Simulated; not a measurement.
# Zn2P4, PBE +U: a self-consistent calculation at fixed positions

Program: an electronic-structure code (development build), plane waves with its own PAW datasets. The cell is a known structure type with other elements put in, at an estimated volume. It was generated, and needn't be a real material.

## Input

Lengths are in Å, energies in eV and positions fractional. Keys for the starting density, mixing and convergence are left out.

```yaml
crystal:
  lattice:
    - [5.271286, 0.0, 0.0]
    - [0.0, 5.271286, 0.0]
    - [0.0, 0.0, 3.511651]
  atoms:
    - { symbol: Zn, position: [0.0, 0.0, 0.0] }
    - { symbol: Zn, position: [0.5, 0.5, 0.5] }
    - { symbol: P, position: [0.3035, 0.3035, 0.0] }
    - { symbol: P, position: [0.1965, 0.8035, 0.5] }
    - { symbol: P, position: [0.6965, 0.6965, 0.0] }
    - { symbol: P, position: [0.8035, 0.1965, 0.5] }
kpoints:
  mp_grid: { grid: [4, 4, 5], shift: [0.5, 0.5, 0.0] }
magnetization:
  spin_polarized: false
scf:
  occupations: { method: fermi_dirac }
  lower_state_search: "off"
hamiltonian:
  pseudopotentials: { kind: paw }
  xc: pbe
  hubbard:
    projectors: all-electron-ortho-atomic
    sites: [{ species: Zn, l: d, u_eff: 2.71 }]
basis:
  ecutwfc: 420
```

## Result

- Free energy: -9655.3254 eV per cell, -1609.2209 eV per atom (its zero depends on the PAW datasets)
- Energy extrapolated to zero smearing: -9655.2746 eV per cell
- Valence electrons: 44
- k-points at the start of the run: 9
- Spin: not polarised

Electrons near each atom are the smooth valence density's integral over a sphere (radii in Å: Zn 1.40, P 1.39). The spheres may overlap, only waves up to 11 Å⁻¹ are summed, and the values aren't ionic charges.

| Atom | Electrons |
|---|---|
| Zn 1 | 12.21 |
| Zn 2 | 12.21 |
| P 3 | 4.41 |
| P 4 | 4.41 |
| P 5 | 4.41 |
| P 6 | 4.41 |

Eigenvalues of the Hubbard occupation matrices (for one spin):

- Zn 1 3d: 0.97 0.98 1.00 1.00 1.00
- Zn 2 3d: 0.97 0.98 1.00 1.00 1.00

Long-wave Fourier components of the smooth valence density, as its integral over the cell times exp(-iG·r), in electrons:

| h k l | d, Å | Re | Im |
|---|---|---|---|
| 1 1 0 | 3.727 | 19.7 | 0.00 |
| 1 -1 0 | 3.727 | 19.7 | 0.00 |
| 0 1 1 | 2.922 | 14.5 | 0.00 |
| 0 1 -1 | 2.922 | 14.5 | 0.00 |
| 1 0 1 | 2.922 | 14.5 | 0.00 |
| 1 0 -1 | 2.922 | 14.5 | 0.00 |
| 0 2 0 | 2.636 | 11.8 | 0.00 |
| 2 0 0 | 2.636 | 11.8 | 0.00 |
| 1 1 1 | 2.556 | -3.91 | 0.00 |
| 1 1 -1 | 2.556 | -3.91 | 0.00 |
| 1 -1 1 | 2.556 | 3.91 | 0.00 |
| 1 -1 -1 | 2.556 | 3.91 | 0.00 |
| 1 2 0 | 2.357 | 1.96 | 0.00 |
| 1 -2 0 | 2.357 | -1.96 | 0.00 |

This state isn't known to be the ground state.
